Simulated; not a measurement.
# O10Mo2V2, PBE: a self-consistent calculation at fixed positions

Program: an electronic-structure code (development build), plane waves with its own PAW datasets. The cell is disordered. It was generated, and needn't be a real material.

## Input

Lengths are in Å, energies in eV and positions fractional. Keys for the starting density, mixing and convergence are left out.

```yaml
crystal:
  lattice:
    - [5.172287, -1.042404, -0.41039]
    - [0.14955, 7.299827, 1.185601]
    - [-0.026113, -1.234102, 5.331803]
  atoms:
    - { symbol: O, position: [0.628524, 0.878136, 0.419966] }
    - { symbol: O, position: [0.504831, 0.662966, 0.014504] }
    - { symbol: O, position: [0.476313, 0.393041, 0.264308] }
    - { symbol: O, position: [0.249883, 0.33215, 0.940303] }
    - { symbol: O, position: [0.190134, 0.025205, 0.466704] }
    - { symbol: O, position: [0.769834, 0.570531, 0.435577] }
    - { symbol: O, position: [0.181336, 0.725671, 0.13962] }
    - { symbol: O, position: [0.904487, 0.286059, 0.08199] }
    - { symbol: O, position: [0.364919, 0.275141, 0.605642] }
    - { symbol: O, position: [0.791687, 0.527708, 0.06745] }
    - { symbol: Mo, position: [0.280333, 0.612163, 0.571745] }
    - { symbol: Mo, position: [0.843212, 0.233389, 0.549445] }
    - { symbol: V, position: [0.900704, 0.86285, 0.822902] }
    - { symbol: V, position: [0.460145, 0.056837, 0.071759] }
kpoints:
  mp_grid: { grid: [4, 3, 4], shift: [0.5, 0.0, 0.5] }
magnetization:
  spin_polarized: false
scf:
  occupations: { method: fermi_dirac }
  lower_state_search: "off"
hamiltonian:
  pseudopotentials: { kind: paw }
  xc: pbe
basis:
  ecutwfc: 420
```

## Result

- Free energy: -21368.6236 eV per cell, -1526.3303 eV per atom (its zero depends on the PAW datasets)
- Energy extrapolated to zero smearing: -21368.2619 eV per cell
- Valence electrons: 114
- k-points at the start of the run: 24
- Spin: not polarised

Electrons near each atom are the smooth valence density's integral over a sphere (radii in Å: O 0.95, Mo 1.40, V 1.40). The spheres may overlap, only waves up to 11 Å⁻¹ are summed, and the values aren't ionic charges.

| Atom | Electrons |
|---|---|
| O 1 | 5.30 |
| O 2 | 5.23 |
| O 3 | 5.22 |
| O 4 | 5.21 |
| O 5 | 5.26 |
| O 6 | 5.24 |
| O 7 | 5.26 |
| O 8 | 5.25 |
| O 9 | 5.26 |
| O 10 | 5.16 |
| Mo 11 | 11.76 |
| Mo 12 | 11.80 |
| V 13 | 11.33 |
| V 14 | 11.29 |

Long-wave Fourier components of the smooth valence density, as its integral over the cell times exp(-iG·r), in electrons:

| h k l | d, Å | Re | Im |
|---|---|---|---|
| 0 1 0 | 7.246 | -3.71 | -2.07 |
| 0 0 1 | 5.454 | -2.49 | -2.37 |
| 1 0 0 | 5.192 | -4.88 | -0.48 |
| 1 -1 0 | 4.661 | -0.27 | 1.69 |
| 0 1 -1 | 4.523 | 5.08 | -0.05 |
| 0 1 1 | 4.210 | 0.98 | 7.29 |
| 1 1 0 | 3.886 | 2.56 | 2.45 |
| 1 0 -1 | 3.857 | -4.94 | -11.5 |
| 1 0 1 | 3.672 | -1.80 | 11.9 |
| 0 2 0 | 3.623 | -6.41 | -2.85 |
| 1 -1 1 | 3.550 | -8.03 | 3.49 |
| 1 -1 -1 | 3.537 | 8.51 | -18.9 |
| 1 1 -1 | 3.286 | 0.65 | -2.30 |
| 1 -2 0 | 3.278 | -1.30 | -8.56 |

This state isn't known to be the ground state.
